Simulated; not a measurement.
# Pb4Co2Te2O12, r2SCAN: a self-consistent calculation at fixed positions

Program: an electronic-structure code (development build), plane waves with its own PAW datasets. The cell is disordered. It was generated, and needn't be a real material.

## Input

Lengths are in Å, energies in eV and positions fractional. Keys for the starting density, mixing and convergence are left out.

```yaml
crystal:
  lattice:
    - [6.180665, -1.34335, 0.640782]
    - [0.87103, 6.172901, 0.601819]
    - [-0.189282, -0.139235, 6.748702]
  atoms:
    - { symbol: Pb, position: [0.459604, 0.126013, 0.130957] }
    - { symbol: Pb, position: [0.176719, 0.991146, 0.529464] }
    - { symbol: Pb, position: [0.66291, 0.040939, 0.506677] }
    - { symbol: Pb, position: [0.494813, 0.653441, 0.884936] }
    - { symbol: Co, position: [0.16616, 0.283619, 0.865646] }
    - { symbol: Co, position: [0.410745, 0.696847, 0.314051] }
    - { symbol: Te, position: [0.765447, 0.486596, 0.186823] }
    - { symbol: Te, position: [0.912581, 0.989437, 0.130745] }
    - { symbol: O, position: [0.115824, 0.650431, 0.875133] }
    - { symbol: O, position: [0.847588, 0.532486, 0.834276] }
    - { symbol: O, position: [0.459923, 0.359722, 0.457607] }
    - { symbol: O, position: [0.105259, 0.677583, 0.152319] }
    - { symbol: O, position: [0.699722, 0.656057, 0.560702] }
    - { symbol: O, position: [0.91102, 0.832181, 0.787681] }
    - { symbol: O, position: [0.690607, 0.004553, 0.863545] }
    - { symbol: O, position: [0.40767, 0.021525, 0.798039] }
    - { symbol: O, position: [0.003777, 0.264492, 0.34206] }
    - { symbol: O, position: [0.229913, 0.415437, 0.182384] }
    - { symbol: O, position: [0.854971, 0.273521, 0.712979] }
    - { symbol: O, position: [0.930088, 0.489002, 0.500481] }
kpoints:
  mp_grid: { grid: [3, 3, 3], shift: [0.0, 0.5, 0.0] }
magnetization:
  spin_polarized: false
scf:
  occupations: { method: fermi_dirac, width: 0.0364 }
  lower_state_search: "off"
hamiltonian:
  pseudopotentials: { kind: paw }
  xc: r2scan
basis:
  ecutwfc: 500
```

## Result

- Free energy: -78712.2580 eV per cell, -3935.6129 eV per atom (its zero depends on the PAW datasets)
- Energy extrapolated to zero smearing: -78712.2249 eV per cell
- Valence electrons: 194
- k-points at the start of the run: 14
- Spin: not polarised

Electrons near each atom are the smooth valence density's integral over a sphere (radii in Å: Pb 1.40, Co 1.39, Te 1.40, O 0.95). The spheres may overlap, only waves up to 11 Å⁻¹ are summed, and the values aren't ionic charges.

| Atom | Electrons |
|---|---|
| Pb 1 | 12.08 |
| Pb 2 | 11.95 |
| Pb 3 | 12.03 |
| Pb 4 | 11.96 |
| Co 5 | 16.06 |
| Co 6 | 16.19 |
| Te 7 | 13.90 |
| Te 8 | 14.01 |
| O 9 | 5.40 |
| O 10 | 5.40 |
| O 11 | 5.46 |
| O 12 | 5.43 |
| O 13 | 5.42 |
| O 14 | 5.42 |
| O 15 | 5.53 |
| O 16 | 5.56 |
| O 17 | 5.50 |
| O 18 | 5.43 |
| O 19 | 5.35 |
| O 20 | 5.30 |

Long-wave Fourier components of the smooth valence density, as its integral over the cell times exp(-iG·r), in electrons:

| h k l | d, Å | Re | Im |
|---|---|---|---|
| 0 0 1 | 6.712 | 10.9 | -8.40 |
| 1 0 0 | 6.323 | 0.84 | 2.65 |
| 0 1 0 | 6.232 | 0.53 | -1.20 |
| 1 0 1 | 4.805 | 6.75 | 3.04 |
| 0 1 1 | 4.753 | -2.87 | 6.66 |
| 1 -1 0 | 4.601 | 1.70 | 12.1 |
| 1 0 -1 | 4.423 | 8.19 | -14.8 |
| 0 1 -1 | 4.401 | -10.5 | -9.05 |
| 1 1 0 | 4.292 | -7.83 | -12.6 |
| 1 1 1 | 3.810 | -8.04 | -8.58 |
| 1 -1 1 | 3.801 | 7.69 | 9.22 |
| 1 -1 -1 | 3.789 | 7.17 | -0.69 |
| 1 1 -1 | 3.449 | -11.1 | 31.5 |
| 0 0 2 | 3.356 | -11.6 | 13.0 |

This state isn't known to be the ground state.
